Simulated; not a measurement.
# Ba2BiSbO6, PBE: a self-consistent calculation at fixed positions

Program: an electronic-structure code (development build), plane waves with its own PAW datasets. The cell matches entry 2100574 of the Crystallography Open Database, at 1.008 times its volume per atom.

## Input

Lengths are in Å, energies in eV and positions fractional. Keys for the starting density, mixing and convergence are left out.

```yaml
crystal:
  lattice:
    - [3.036673, 1.753222, 4.940266]
    - [-3.036673, 1.753222, 4.940266]
    - [0.0, -3.506445, 4.940266]
  atoms:
    - { symbol: Ba, position: [0.2511, 0.2511, 0.2511] }
    - { symbol: Ba, position: [0.7489, 0.7489, 0.7489] }
    - { symbol: Bi, position: [0.0, 0.0, 0.0] }
    - { symbol: Sb, position: [0.5, 0.5, 0.5] }
    - { symbol: O, position: [0.76354, 0.69998, 0.26791] }
    - { symbol: O, position: [0.26791, 0.76354, 0.69998] }
    - { symbol: O, position: [0.69998, 0.26791, 0.76354] }
    - { symbol: O, position: [0.23646, 0.30002, 0.73209] }
    - { symbol: O, position: [0.73209, 0.23646, 0.30002] }
    - { symbol: O, position: [0.30002, 0.73209, 0.23646] }
kpoints:
  mp_grid: { grid: [4, 4, 4], shift: [0.5, 0.5, 0.5] }
magnetization:
  spin_polarized: false
scf:
  occupations: { method: fermi_dirac }
  lower_state_search: "off"
hamiltonian:
  pseudopotentials: { kind: paw }
  xc: pbe
basis:
  ecutwfc: 420
```

## Result

- Free energy: -34189.9202 eV per cell, -3418.9920 eV per atom (its zero depends on the PAW datasets)
- Energy extrapolated to zero smearing: -34189.9202 eV per cell
- Valence electrons: 86
- k-points at the start of the run: 12
- Spin: not polarised

Electrons near each atom are the smooth valence density's integral over a sphere (radii in Å: Ba 1.40, Bi 1.40, Sb 1.40, O 0.95). The spheres may overlap, only waves up to 11 Å⁻¹ are summed, and the values aren't ionic charges.

| Atom | Electrons |
|---|---|
| Ba 1 | 7.35 |
| Ba 2 | 7.35 |
| Bi 3 | 12.73 |
| Sb 4 | 13.91 |
| O 5 | 5.69 |
| O 6 | 5.69 |
| O 7 | 5.69 |
| O 8 | 5.69 |
| O 9 | 5.69 |
| O 10 | 5.69 |

Long-wave Fourier components of the smooth valence density, as its integral over the cell times exp(-iG·r), in electrons:

| h k l | d, Å | Re | Im |
|---|---|---|---|
| 0 1 0 | 4.957 | -4.22 | 0.00 |
| 0 0 1 | 4.957 | -4.22 | 0.00 |
| 1 0 0 | 4.957 | -4.22 | 0.00 |
| 1 1 1 | 4.940 | -4.01 | 0.00 |
| 0 1 1 | 4.289 | 20.7 | 0.00 |
| 1 0 1 | 4.289 | 20.7 | 0.00 |
| 1 1 0 | 4.289 | 20.7 | 0.00 |
| 0 1 -1 | 3.037 | 14.6 | 0.00 |
| 1 -1 0 | 3.037 | 14.6 | 0.00 |
| 1 0 -1 | 3.037 | 14.6 | 0.00 |
| 1 2 1 | 3.029 | 15.3 | 0.00 |
| 2 1 1 | 3.029 | 15.3 | 0.00 |
| 1 1 2 | 3.029 | 15.3 | 0.00 |
| 1 -1 1 | 2.589 | -0.04 | 0.00 |

This state isn't known to be the ground state.
